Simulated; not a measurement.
# InO, r2SCAN: a self-consistent calculation at fixed positions

Program: an electronic-structure code (development build), plane waves with its own PAW datasets. The cell is a known structure type with other elements put in, then strained and with its atoms displaced. It was generated, and needn't be a real material.

## Input

Lengths are in Å, energies in eV and positions fractional. Keys for the starting density, mixing and convergence are left out.

```yaml
crystal:
  lattice:
    - [3.069692, 0.008493, -0.020866]
    - [-1.527491, 2.672198, 0.01969]
    - [-1.558034, 0.901037, 3.836184]
  atoms:
    - { symbol: In, position: [0.477421, 0.532737, 0.459209] }
    - { symbol: O, position: [0.006925, 0.045644, 0.995158] }
kpoints:
  mp_grid: { grid: [7, 7, 5], shift: [0.5, 0.0, 0.0] }
magnetization:
  spin_polarized: false
scf:
  occupations: { method: fermi_dirac }
  lower_state_search: "off"
hamiltonian:
  pseudopotentials: { kind: paw }
  xc: r2scan
basis:
  ecutwfc: 500
```

## Result

- Free energy: -6178.6284 eV per cell, -3089.3142 eV per atom (its zero depends on the PAW datasets)
- Energy extrapolated to zero smearing: -6178.6120 eV per cell
- Valence electrons: 19
- k-points at the start of the run: 123
- Spin: not polarised

Electrons near each atom are the smooth valence density's integral over a sphere (radii in Å: In 1.40, O 0.95). The spheres may overlap, only waves up to 11 Å⁻¹ are summed, and the values aren't ionic charges.

| Atom | Electrons |
|---|---|
| In 1 | 11.24 |
| O 2 | 5.47 |

Long-wave Fourier components of the smooth valence density, as its integral over the cell times exp(-iG·r), in electrons:

| h k l | d, Å | Re | Im |
|---|---|---|---|
| 0 0 1 | 3.822 | -3.51 | -2.10 |
| 0 1 0 | 2.602 | -2.61 | 0.22 |
| 1 -1 -1 | 2.596 | -2.64 | 0.24 |
| 1 0 0 | 2.595 | -2.51 | -1.10 |
| 0 1 1 | 2.432 | 9.73 | -0.65 |
| 1 0 -1 | 2.428 | 9.79 | -0.97 |
| 1 -1 0 | 2.396 | 9.23 | 2.93 |
| 1 -1 -2 | 1.963 | 7.43 | -0.24 |
| 0 1 -1 | 1.950 | 6.85 | -2.94 |
| 1 0 1 | 1.946 | 7.09 | 1.74 |
| 0 0 2 | 1.911 | 6.82 | 2.38 |
| 0 1 2 | 1.748 | -1.44 | -1.71 |
| 1 0 -2 | 1.747 | -1.30 | 1.18 |
| 1 -1 1 | 1.723 | -0.93 | -1.55 |

This state isn't known to be the ground state.
